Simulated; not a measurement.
# Pt4In4Sr4, PBE: a self-consistent calculation at fixed positions

Program: an electronic-structure code (development build), plane waves with its own PAW datasets. The cell is a known structure type with other elements put in, then strained and with its atoms displaced. It was generated, and needn't be a real material.

## Input

Lengths are in Å, energies in eV and positions fractional. Keys for the starting density, mixing and convergence are left out.

```yaml
crystal:
  lattice:
    - [7.81449, -0.083849, -0.128491]
    - [-0.050355, 4.647925, -0.092422]
    - [-0.147482, -0.176641, 8.696629]
  atoms:
    - { symbol: Pt, position: [0.250116, 0.272144, 0.393475] }
    - { symbol: Pt, position: [0.232151, 0.731895, 0.893079] }
    - { symbol: Pt, position: [0.78177, 0.232272, 0.125615] }
    - { symbol: Pt, position: [0.72562, 0.746365, 0.622268] }
    - { symbol: In, position: [0.150304, 0.242922, 0.070723] }
    - { symbol: In, position: [0.359359, 0.726071, 0.575867] }
    - { symbol: In, position: [0.641099, 0.215625, 0.429985] }
    - { symbol: In, position: [0.839798, 0.755273, 0.9459] }
    - { symbol: Sr, position: [0.02488, 0.249552, 0.672298] }
    - { symbol: Sr, position: [0.49911, 0.746442, 0.171773] }
    - { symbol: Sr, position: [0.537415, 0.290657, 0.821913] }
    - { symbol: Sr, position: [0.97394, 0.739076, 0.304667] }
kpoints:
  mp_grid: { grid: [3, 4, 2], shift: [0.5, 0.5, 0.0] }
magnetization:
  spin_polarized: false
scf:
  occupations: { method: gaussian, width: 0.0389 }
  lower_state_search: "off"
hamiltonian:
  pseudopotentials: { kind: paw }
  xc: pbe
basis:
  ecutwfc: 420
```

## Result

- Free energy: -86668.7161 eV per cell, -7222.3930 eV per atom (its zero depends on the PAW datasets)
- Energy extrapolated to zero smearing: -86668.7123 eV per cell
- Valence electrons: 164
- k-points at the start of the run: 12
- Spin: not polarised

Electrons near each atom are the smooth valence density's integral over a sphere (radii in Å: Pt 1.40, In 1.40, Sr 1.40). The spheres may overlap, only waves up to 11 Å⁻¹ are summed, and the values aren't ionic charges.

| Atom | Electrons |
|---|---|
| Pt 1 | 16.90 |
| Pt 2 | 16.87 |
| Pt 3 | 16.95 |
| Pt 4 | 16.88 |
| In 5 | 11.45 |
| In 6 | 11.46 |
| In 7 | 11.44 |
| In 8 | 11.49 |
| Sr 9 | 8.04 |
| Sr 10 | 8.06 |
| Sr 11 | 8.06 |
| Sr 12 | 8.08 |

Long-wave Fourier components of the smooth valence density, as its integral over the cell times exp(-iG·r), in electrons:

| h k l | d, Å | Re | Im |
|---|---|---|---|
| 0 0 1 | 8.688 | 1.27 | -1.34 |
| 1 0 0 | 7.810 | 0.93 | 2.05 |
| 1 0 -1 | 5.909 | 14.7 | 5.52 |
| 1 0 1 | 5.712 | 17.3 | -2.97 |
| 0 1 0 | 4.644 | -3.33 | 0.47 |
| 0 0 2 | 4.344 | 15.9 | -4.18 |
| 0 1 -1 | 4.167 | 30.4 | 7.10 |
| 1 -1 0 | 4.032 | 3.45 | 10.9 |
| 0 1 1 | 4.028 | -27.9 | -0.11 |
| 1 1 0 | 3.953 | -0.59 | 2.54 |
| 2 0 0 | 3.905 | -39.1 | -4.80 |
| 1 0 -2 | 3.852 | -28.0 | -4.29 |
| 1 0 2 | 3.742 | 26.4 | -5.62 |
| 1 -1 1 | 3.682 | -10.6 | -0.47 |

This state isn't known to be the ground state.
